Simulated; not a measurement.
# SrFe2As2Hg4P4, PBE: a self-consistent calculation at fixed positions

Program: an electronic-structure code (development build), plane waves with its own PAW datasets. The cell is a stack of two films. It was generated, and needn't be a real material.

## Input

Lengths are in Å, energies in eV and positions fractional. Keys for the starting density, mixing and convergence are left out.

```yaml
crystal:
  lattice:
    - [4.027072, -0.033227, 0.031027]
    - [1.958526, 6.644553, 0.041869]
    - [0.08553, 0.043883, 10.739369]
  atoms:
    - { symbol: Sr, position: [0.950255, 0.308333, 0.288586] }
    - { symbol: Fe, position: [0.769173, 0.657041, 0.06289] }
    - { symbol: Fe, position: [0.242963, 0.7236, 0.209428] }
    - { symbol: As, position: [0.335808, 0.465292, 0.072552] }
    - { symbol: As, position: [0.63634, 0.938799, 0.170443] }
    - { symbol: Hg, position: [0.630588, 0.992117, 0.40892] }
    - { symbol: Hg, position: [0.899927, 0.475644, 0.575487] }
    - { symbol: Hg, position: [0.174806, 0.895205, 0.719992] }
    - { symbol: Hg, position: [0.437689, 0.356205, 0.874385] }
    - { symbol: P, position: [0.255713, 0.721547, 0.497563] }
    - { symbol: P, position: [0.549448, 0.166152, 0.636692] }
    - { symbol: P, position: [0.812982, 0.642573, 0.79554] }
    - { symbol: P, position: [0.097612, 0.101165, 0.953365] }
kpoints:
  mp_grid: { grid: [5, 3, 2], shift: [0.0, 0.0, 0.0] }
magnetization:
  spin_polarized: false
scf:
  occupations: { method: fermi_dirac }
  lower_state_search: "off"
hamiltonian:
  pseudopotentials: { kind: paw }
  xc: pbe
basis:
  ecutwfc: 420
```

## Result

- Free energy: -80488.2678 eV per cell, -6191.4052 eV per atom (its zero depends on the PAW datasets)
- Energy extrapolated to zero smearing: -80488.0612 eV per cell
- Valence electrons: 172
- k-points at the start of the run: 16
- Spin: not polarised

Electrons near each atom are the smooth valence density's integral over a sphere (radii in Å: Sr 1.40, Fe 1.40, As 1.40, Hg 1.40, P 1.39). The spheres may overlap, only waves up to 11 Å⁻¹ are summed, and the values aren't ionic charges.

| Atom | Electrons |
|---|---|
| Sr 1 | 8.03 |
| Fe 2 | 15.83 |
| Fe 3 | 15.63 |
| As 4 | 14.56 |
| As 5 | 14.21 |
| Hg 6 | 18.64 |
| Hg 7 | 18.59 |
| Hg 8 | 18.56 |
| Hg 9 | 18.74 |
| P 10 | 4.23 |
| P 11 | 4.11 |
| P 12 | 4.22 |
| P 13 | 4.03 |

Long-wave Fourier components of the smooth valence density, as its integral over the cell times exp(-iG·r), in electrons:

| h k l | d, Å | Re | Im |
|---|---|---|---|
| 0 0 1 | 10.738 | 10.8 | -8.92 |
| 0 1 0 | 6.660 | -8.86 | 17.9 |
| 0 1 1 | 5.681 | -4.84 | -4.87 |
| 0 1 -1 | 5.639 | -36.5 | 11.7 |
| 0 0 2 | 5.369 | -3.92 | -22.0 |
| 0 1 2 | 4.197 | 3.43 | 4.14 |
| 0 1 -2 | 4.163 | -54.1 | -28.7 |
| 1 0 0 | 3.872 | -10.2 | 0.34 |
| 1 1 0 | 3.837 | -9.19 | 14.7 |
| 1 0 1 | 3.657 | -3.87 | -3.12 |
| 1 1 1 | 3.633 | 17.0 | 29.8 |
| 1 0 -1 | 3.628 | -30.6 | -23.1 |
| 1 1 -1 | 3.593 | -2.77 | 2.07 |
| 0 0 3 | 3.579 | -12.6 | -9.24 |

This state isn't known to be the ground state.
